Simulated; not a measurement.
# HfCs2Te6, a composed functional: a self-consistent calculation at fixed positions

Program: an electronic-structure code (development build), plane waves with its own PAW datasets. The cell is a known structure type with other elements put in, at an estimated volume. It was generated, and needn't be a real material.

## Input

Lengths are in Å, energies in eV and positions fractional. Keys for the starting density, mixing and convergence are left out.

```yaml
crystal:
  lattice:
    - [3.89763, 6.75089, 0.0]
    - [-3.89763, 6.75089, 0.0]
    - [0.0, 0.0, 6.099577]
  atoms:
    - { symbol: Hf, position: [0.0, 0.0, 0.0] }
    - { symbol: Cs, position: [0.3333, 0.3334, 0.692] }
    - { symbol: Cs, position: [0.6667, 0.6666, 0.308] }
    - { symbol: Te, position: [0.16, 0.68, 0.198] }
    - { symbol: Te, position: [0.16, 0.16, 0.198] }
    - { symbol: Te, position: [0.68, 0.16, 0.198] }
    - { symbol: Te, position: [0.84, 0.32, 0.802] }
    - { symbol: Te, position: [0.32, 0.84, 0.802] }
    - { symbol: Te, position: [0.84, 0.84, 0.802] }
kpoints:
  mp_grid: { grid: [2, 2, 2], shift: [0, 0, 0] }
magnetization:
  spin_polarized: false
scf:
  occupations: { method: fermi_dirac, width: 0.0412 }
hamiltonian:
  pseudopotentials: { kind: paw }
  xc: { exchange: pbe, correlation: pbe, exx: { coeff: 0.184 } }
basis:
  ecutwfc: 420
```

## Result

The hybrid ran on the mesh above. Its free energy and density were then corrected to a 3×3×3 mesh, by adding the change that a PBE run showed between the two meshes.

- Free energy: -68961.0563 eV per cell, -7662.3396 eV per atom (its zero depends on the PAW datasets)
- Valence electrons: 140
- k-points at the start of the run: 6
- Spin: not polarised

Electrons near each atom are the smooth valence density's integral over a sphere (radii in Å: Hf 1.40, Cs 1.40, Te 1.40). The spheres may overlap, only waves up to 11 Å⁻¹ are summed, and the values aren't ionic charges.

| Atom | Electrons |
|---|---|
| Hf 1 | 25.05 |
| Cs 2 | 6.69 |
| Cs 3 | 6.69 |
| Te 4 | 14.19 |
| Te 5 | 14.19 |
| Te 6 | 14.19 |
| Te 7 | 14.19 |
| Te 8 | 14.19 |
| Te 9 | 14.19 |

Long-wave Fourier components of the smooth valence density, as its integral over the cell times exp(-iG·r), in electrons:

| h k l | d, Å | Re | Im |
|---|---|---|---|
| 0 1 0 | 6.751 | 35.0 | 0.00 |
| 1 1 0 | 6.751 | 35.0 | 0.00 |
| 1 0 0 | 6.751 | 35.0 | 0.00 |
| 0 0 1 | 6.100 | 45.0 | 0.00 |
| 0 1 1 | 4.526 | 18.5 | 0.00 |
| 0 1 -1 | 4.526 | 38.1 | 0.00 |
| 1 0 1 | 4.526 | 18.5 | 0.00 |
| 1 0 -1 | 4.526 | 38.1 | 0.00 |
| 1 1 1 | 4.526 | 38.1 | 0.00 |
| 1 1 -1 | 4.526 | 18.5 | 0.00 |
| 1 2 0 | 3.898 | 6.91 | 0.00 |
| 1 -1 0 | 3.898 | 6.91 | 0.00 |
| 2 1 0 | 3.898 | 6.92 | 0.00 |
| 0 2 0 | 3.375 | -15.6 | 0.00 |

This state isn't known to be the ground state.
